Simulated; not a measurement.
# Fe4Cr4P4, r2SCAN: a self-consistent calculation at fixed positions

Program: an electronic-structure code (development build), plane waves with its own PAW datasets. The cell is strained, with displaced atoms. It was generated, and needn't be a real material.

## Input

Lengths are in Å, energies in eV and positions fractional. Keys for the starting density, mixing and convergence are left out.

```yaml
crystal:
  lattice:
    - [5.587911, -0.02798, -0.121064]
    - [-0.01712, 3.523793, 0.101667]
    - [-0.138187, 0.18966, 6.582255]
  atoms:
    - { symbol: Fe, position: [0.135198, 0.228721, 0.557447] }
    - { symbol: Fe, position: [0.358614, 0.747083, 0.055519] }
    - { symbol: Fe, position: [0.649832, 0.22276, 0.924445] }
    - { symbol: Fe, position: [0.882359, 0.715749, 0.437112] }
    - { symbol: Cr, position: [0.011317, 0.198162, 0.184043] }
    - { symbol: Cr, position: [0.464642, 0.729602, 0.668948] }
    - { symbol: Cr, position: [0.523287, 0.239041, 0.303103] }
    - { symbol: Cr, position: [0.952331, 0.739878, 0.83838] }
    - { symbol: P, position: [0.763981, 0.28869, 0.614744] }
    - { symbol: P, position: [0.72669, 0.739357, 0.145241] }
    - { symbol: P, position: [0.258331, 0.254892, 0.879101] }
    - { symbol: P, position: [0.22173, 0.780753, 0.347407] }
kpoints:
  mp_grid: { grid: [3, 5, 3], shift: [0.0, 0.5, 0.0] }
magnetization:
  spin_polarized: false
scf:
  occupations: { method: fermi_dirac }
  lower_state_search: "off"
hamiltonian:
  pseudopotentials: { kind: paw }
  xc: r2scan
basis:
  ecutwfc: 500
```

## Result

- Free energy: -34512.0240 eV per cell, -2876.0020 eV per atom (its zero depends on the PAW datasets)
- Energy extrapolated to zero smearing: -34511.8068 eV per cell
- Valence electrons: 140
- k-points at the start of the run: 23
- Spin: not polarised

Electrons near each atom are the smooth valence density's integral over a sphere (radii in Å: Fe 1.40, Cr 1.40, P 1.39). The spheres may overlap, only waves up to 11 Å⁻¹ are summed, and the values aren't ionic charges.

| Atom | Electrons |
|---|---|
| Fe 1 | 16.82 |
| Fe 2 | 17.09 |
| Fe 3 | 16.81 |
| Fe 4 | 17.36 |
| Cr 5 | 14.17 |
| Cr 6 | 13.69 |
| Cr 7 | 13.91 |
| Cr 8 | 13.79 |
| P 9 | 5.92 |
| P 10 | 5.94 |
| P 11 | 5.64 |
| P 12 | 6.09 |

Long-wave Fourier components of the smooth valence density, as its integral over the cell times exp(-iG·r), in electrons:

| h k l | d, Å | Re | Im |
|---|---|---|---|
| 0 0 1 | 6.570 | 1.06 | -1.59 |
| 1 0 0 | 5.584 | 2.73 | 1.21 |
| 1 0 -1 | 4.346 | -12.9 | 3.83 |
| 1 0 1 | 4.169 | -15.4 | 0.51 |
| 0 1 0 | 3.519 | 2.63 | 0.50 |
| 0 0 2 | 3.285 | 8.85 | 1.92 |
| 0 1 1 | 3.179 | -6.56 | -2.16 |
| 0 1 -1 | 3.031 | 14.1 | 4.08 |
| 1 -1 0 | 2.988 | -0.70 | -2.45 |
| 1 1 0 | 2.967 | 3.09 | -1.52 |
| 1 0 -2 | 2.885 | 27.1 | -6.45 |
| 1 -1 -1 | 2.796 | -20.4 | 4.18 |
| 2 0 0 | 2.792 | 21.0 | 4.85 |
| 1 0 2 | 2.780 | -19.3 | 0.59 |

This state isn't known to be the ground state.
